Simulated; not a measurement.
# P4Cu6K6, PBE: a self-consistent calculation at fixed positions

Program: an electronic-structure code (development build), plane waves with its own PAW datasets. The cell is strained, with displaced atoms. It was generated, and needn't be a real material.

## Input

Lengths are in Å, energies in eV and positions fractional. Keys for the starting density, mixing and convergence are left out.

```yaml
crystal:
  lattice:
    - [5.750206, 3.521923, -7.216601]
    - [-2.863628, 5.160093, -0.05116]
    - [2.689575, 1.550931, 6.952451]
  atoms:
    - { symbol: P, position: [0.24211, 0.006104, 0.506546] }
    - { symbol: P, position: [0.760521, 0.48634, 0.976698] }
    - { symbol: P, position: [0.233791, 0.500572, 0.020297] }
    - { symbol: P, position: [0.735815, 0.005283, 0.504812] }
    - { symbol: Cu, position: [0.249829, 0.766638, 0.239747] }
    - { symbol: Cu, position: [0.763085, 0.239334, 0.771278] }
    - { symbol: Cu, position: [0.995211, 0.496552, 0.989697] }
    - { symbol: Cu, position: [0.480563, 0.009575, 0.479912] }
    - { symbol: Cu, position: [0.238883, 0.241628, 0.24674] }
    - { symbol: Cu, position: [0.761395, 0.75868, 0.745178] }
    - { symbol: K, position: [0.005126, 0.486811, 0.493263] }
    - { symbol: K, position: [0.498265, 0.007077, 0.979946] }
    - { symbol: K, position: [0.403781, 0.494572, 0.679932] }
    - { symbol: K, position: [0.900944, 0.001129, 0.19859] }
    - { symbol: K, position: [0.084254, 0.982839, 0.803963] }
    - { symbol: K, position: [0.59635, 0.527071, 0.310448] }
kpoints:
  mp_grid: { grid: [2, 3, 3], shift: [0.5, 0.0, 0.0] }
magnetization:
  spin_polarized: false
scf:
  occupations: { method: fermi_dirac }
  lower_state_search: "off"
hamiltonian:
  pseudopotentials: { kind: paw }
  xc: pbe
basis:
  ecutwfc: 420
```

## Result

- Free energy: -52005.1656 eV per cell, -3250.3228 eV per atom (its zero depends on the PAW datasets)
- Energy extrapolated to zero smearing: -52005.1648 eV per cell
- Valence electrons: 188
- k-points at the start of the run: 9
- Spin: not polarised

Electrons near each atom are the smooth valence density's integral over a sphere (radii in Å: P 1.39, Cu 1.40, K 1.40). The spheres may overlap, only waves up to 11 Å⁻¹ are summed, and the values aren't ionic charges.

| Atom | Electrons |
|---|---|
| P 1 | 4.44 |
| P 2 | 4.66 |
| P 3 | 4.57 |
| P 4 | 4.49 |
| Cu 5 | 18.46 |
| Cu 6 | 18.61 |
| Cu 7 | 18.57 |
| Cu 8 | 18.37 |
| Cu 9 | 18.48 |
| Cu 10 | 18.50 |
| K 11 | 7.81 |
| K 12 | 7.80 |
| K 13 | 7.85 |
| K 14 | 7.86 |
| K 15 | 7.85 |
| K 16 | 7.85 |

Long-wave Fourier components of the smooth valence density, as its integral over the cell times exp(-iG·r), in electrons:

| h k l | d, Å | Re | Im |
|---|---|---|---|
| 1 0 0 | 9.093 | 5.12 | -1.46 |
| 1 0 -1 | 7.032 | 87.6 | -0.46 |
| 0 0 1 | 7.014 | 2.18 | -0.41 |
| 0 1 0 | 5.897 | 4.99 | -1.32 |
| 1 1 0 | 5.036 | -25.6 | -3.61 |
| 1 -1 0 | 4.864 | -24.9 | -1.31 |
| 2 0 -1 | 4.751 | 4.56 | -2.40 |
| 1 0 1 | 4.734 | -25.2 | 7.21 |
| 1 1 -1 | 4.554 | 9.53 | -0.67 |
| 2 0 0 | 4.546 | -23.5 | 6.89 |
| 0 1 1 | 4.545 | -23.5 | -3.74 |
| 1 -1 -1 | 4.484 | -4.26 | 1.41 |
| 0 1 -1 | 4.484 | -23.8 | 1.23 |
| 1 0 -2 | 3.807 | 4.33 | 0.03 |

This state isn't known to be the ground state.
